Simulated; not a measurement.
# Ga3Mg3Ce3, a composed functional: a self-consistent calculation at fixed positions

Program: an electronic-structure code (development build), plane waves with its own PAW datasets. The cell matches entry 4002634 of the Crystallography Open Database, at 0.969 times its volume per atom.

## Input

Lengths are in Å, energies in eV and positions fractional. Keys for the starting density, mixing and convergence are left out.

```yaml
crystal:
  lattice:
    - [7.44831726, 0.0, 0.0]
    - [-3.72415863, 6.45042878, 0.0]
    - [0.0, 0.0, 4.50045794]
  atoms:
    - { symbol: Ga, position: [0.0, 0.0, 0.0] }
    - { symbol: Ga, position: [0.3333, 0.6667, 0.5] }
    - { symbol: Ga, position: [0.6667, 0.3333, 0.5] }
    - { symbol: Mg, position: [0.7572, 0.0, 0.5] }
    - { symbol: Mg, position: [0.2428, 0.2428, 0.5] }
    - { symbol: Mg, position: [0.0, 0.7572, 0.5] }
    - { symbol: Ce, position: [0.4224, 0.0, 0.0], spin: 1.0 }
    - { symbol: Ce, position: [0.5776, 0.5776, 0.0], spin: 1.0 }
    - { symbol: Ce, position: [0.0, 0.4224, 0.0], spin: 1.0 }
kpoints:
  mp_grid: { grid: [3, 3, 4], shift: [0.0, 0.0, 0.5] }
magnetization:
  spin_polarized: true
scf:
  occupations: { method: fermi_dirac }
hamiltonian:
  pseudopotentials: { kind: paw }
  xc:
    exchange: { pbe: { weight: 1.0, kappa: 0.673, mu: 0.1779 } }
    correlation: { lda: 1.0 }
basis:
  ecutwfc: 420
```

## Result

- Free energy: -36970.3521 eV per cell, -4107.8169 eV per atom (its zero depends on the PAW datasets)
- Energy extrapolated to zero smearing: -36970.0108 eV per cell
- Valence electrons: 105
- k-points at the start of the run: 8
- Spin: collinear
- Total spin moment of the cell: about 2.9 μB

Electrons near each atom are the smooth valence density's integral over a sphere (radii in Å: Ga 1.40, Mg 1.40, Ce 1.40). The spheres may overlap, only waves up to 11 Å⁻¹ are summed, and the values aren't ionic charges. The spin moments are the program's own, from other spheres that don't overlap.

| Atom | Electrons | Spin moment, μB |
|---|---|---|
| Ga 1 | 12.12 | -0.01 |
| Ga 2 | 12.16 | -0.01 |
| Ga 3 | 12.16 | -0.01 |
| Mg 4 | 8.97 | 0.01 |
| Mg 5 | 8.97 | 0.01 |
| Mg 6 | 8.97 | 0.01 |
| Ce 7 | 9.39 | 0.85 |
| Ce 8 | 9.39 | 0.85 |
| Ce 9 | 9.39 | 0.85 |

Long-wave Fourier components of the smooth valence density, as its integral over the cell times exp(-iG·r), in electrons:

| h k l | d, Å | Re | Im |
|---|---|---|---|
| 1 -1 0 | 6.450 | 2.52 | 0.00 |
| 1 0 0 | 6.450 | 2.54 | 0.00 |
| 0 1 0 | 6.450 | 2.54 | 0.00 |
| 0 0 1 | 4.500 | -13.2 | 0.00 |
| 2 -1 0 | 3.724 | 16.2 | -3.81 |
| 1 -2 0 | 3.724 | 16.2 | 3.81 |
| 1 1 0 | 3.724 | 16.2 | 3.81 |
| 1 -1 1 | 3.691 | 7.13 | 0.00 |
| 1 -1 -1 | 3.691 | 7.13 | 0.00 |
| 0 1 1 | 3.691 | 7.12 | 0.00 |
| 0 1 -1 | 3.691 | 7.12 | 0.00 |
| 1 0 1 | 3.691 | 7.12 | 0.00 |
| 1 0 -1 | 3.691 | 7.12 | 0.00 |
| 2 -2 0 | 3.225 | 3.56 | 0.00 |

This state isn't known to be the ground state. An open f shell has many self-consistent states, and a run often ends in a higher one.
